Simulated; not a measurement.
# O10V4Na2, PBE: a self-consistent calculation at fixed positions

Program: an electronic-structure code (development build), plane waves with its own PAW datasets. The cell is strained, with displaced atoms. It was generated, and needn't be a real material.

## Input

Lengths are in Å, energies in eV and positions fractional. Keys for the starting density, mixing and convergence are left out.

```yaml
crystal:
  lattice:
    - [11.84788321, 0.00031738, -0.11252512]
    - [0.00010182, 3.77145405, 0.04666184]
    - [-0.04583951, 0.0592519, 4.74458965]
  atoms:
    - { symbol: O, position: [0.00434574, 0.98720885, 0.97771776] }
    - { symbol: O, position: [0.49916406, 0.46556292, 0.98910718] }
    - { symbol: O, position: [0.13643603, 0.00218774, 0.42385923] }
    - { symbol: O, position: [0.86284761, 0.01734191, 0.44853531] }
    - { symbol: O, position: [0.63787059, 0.50586134, 0.55791549] }
    - { symbol: O, position: [0.36518569, 0.53400742, 0.57642263] }
    - { symbol: V, position: [0.15728311, 0.98287728, 0.09847759], spin: 2.0 }
    - { symbol: V, position: [0.84179204, 0.00309585, 0.12823497], spin: -2.0 }
    - { symbol: V, position: [0.64394938, 0.53137277, 0.86913207], spin: 2.0 }
    - { symbol: V, position: [0.34809285, 0.50147656, 0.90432404], spin: -2.0 }
    - { symbol: O, position: [0.67133078, 0.00201811, 0.99188741] }
    - { symbol: O, position: [0.30635458, 0.97703886, 0.01790619] }
    - { symbol: O, position: [0.1808122, 0.49912691, 0.99863085] }
    - { symbol: O, position: [0.82770961, 0.50102264, 0.00333089] }
    - { symbol: Na, position: [0.49897008, 0.0116332, 0.37075747] }
    - { symbol: Na, position: [0.00429806, 0.50914033, 0.6556343] }
kpoints:
  mp_grid: { grid: [2, 5, 4], shift: [0.0, 0.5, 0.5] }
magnetization:
  spin_polarized: true
scf:
  occupations: { method: fermi_dirac, width: 0.0215 }
hamiltonian:
  pseudopotentials: { kind: paw }
  xc: pbe
basis:
  ecutwfc: 420
```

## Result

- Free energy: -20307.3415 eV per cell, -1269.2088 eV per atom (its zero depends on the PAW datasets)
- Energy extrapolated to zero smearing: -20307.3394 eV per cell
- Valence electrons: 130
- k-points at the start of the run: 20
- Spin: collinear
- Total spin moment of the cell: about -2.0 μB

Electrons near each atom are the smooth valence density's integral over a sphere (radii in Å: O 0.95, V 1.40, Na 1.40). The spheres may overlap, only waves up to 11 Å⁻¹ are summed, and the values aren't ionic charges. The spin moments are the program's own, from other spheres that don't overlap.

| Atom | Electrons | Spin moment, μB |
|---|---|---|
| O 1 | 5.63 | 0.06 |
| O 2 | 5.74 | 0.04 |
| O 3 | 5.75 | 0.01 |
| O 4 | 5.80 | 0.04 |
| O 5 | 5.92 | 0.02 |
| O 6 | 5.76 | 0.04 |
| V 7 | 14.31 | -0.17 |
| V 8 | 13.77 | -0.41 |
| V 9 | 14.37 | -0.32 |
| V 10 | 13.95 | -0.44 |
| O 11 | 5.68 | -0.01 |
| O 12 | 5.77 | 0.00 |
| O 13 | 5.72 | 0.00 |
| O 14 | 5.65 | 0.00 |
| Na 15 | 8.20 | 0.00 |
| Na 16 | 8.24 | 0.00 |

Long-wave Fourier components of the smooth valence density, as the integral over the cell of the density times exp(-iG·r), in electrons:

| h k l | d, Å | Re | Im |
|---|---|---|---|
| 1 0 0 | 11.846 | -0.81 | -1.20 |
| 2 0 0 | 5.923 | -5.32 | -1.59 |
| 0 0 1 | 4.743 | 34.5 | 1.75 |
| 1 0 -1 | 4.433 | 1.15 | 5.19 |
| 1 0 1 | 4.374 | -0.04 | -11.6 |
| 3 0 0 | 3.949 | -1.48 | 2.53 |
| 0 1 0 | 3.771 | 0.19 | 3.28 |
| 2 0 -1 | 3.737 | -21.1 | -4.39 |
| 2 0 1 | 3.668 | -15.6 | 2.82 |
| 1 1 0 | 3.593 | 22.1 | 0.51 |
| 1 -1 0 | 3.592 | 19.4 | 0.01 |
| 2 1 0 | 3.181 | -0.74 | -2.93 |
| 2 -1 0 | 3.180 | -4.11 | 1.05 |
| 3 0 -1 | 3.064 | 0.38 | -34.9 |

This state isn't known to be the ground state.
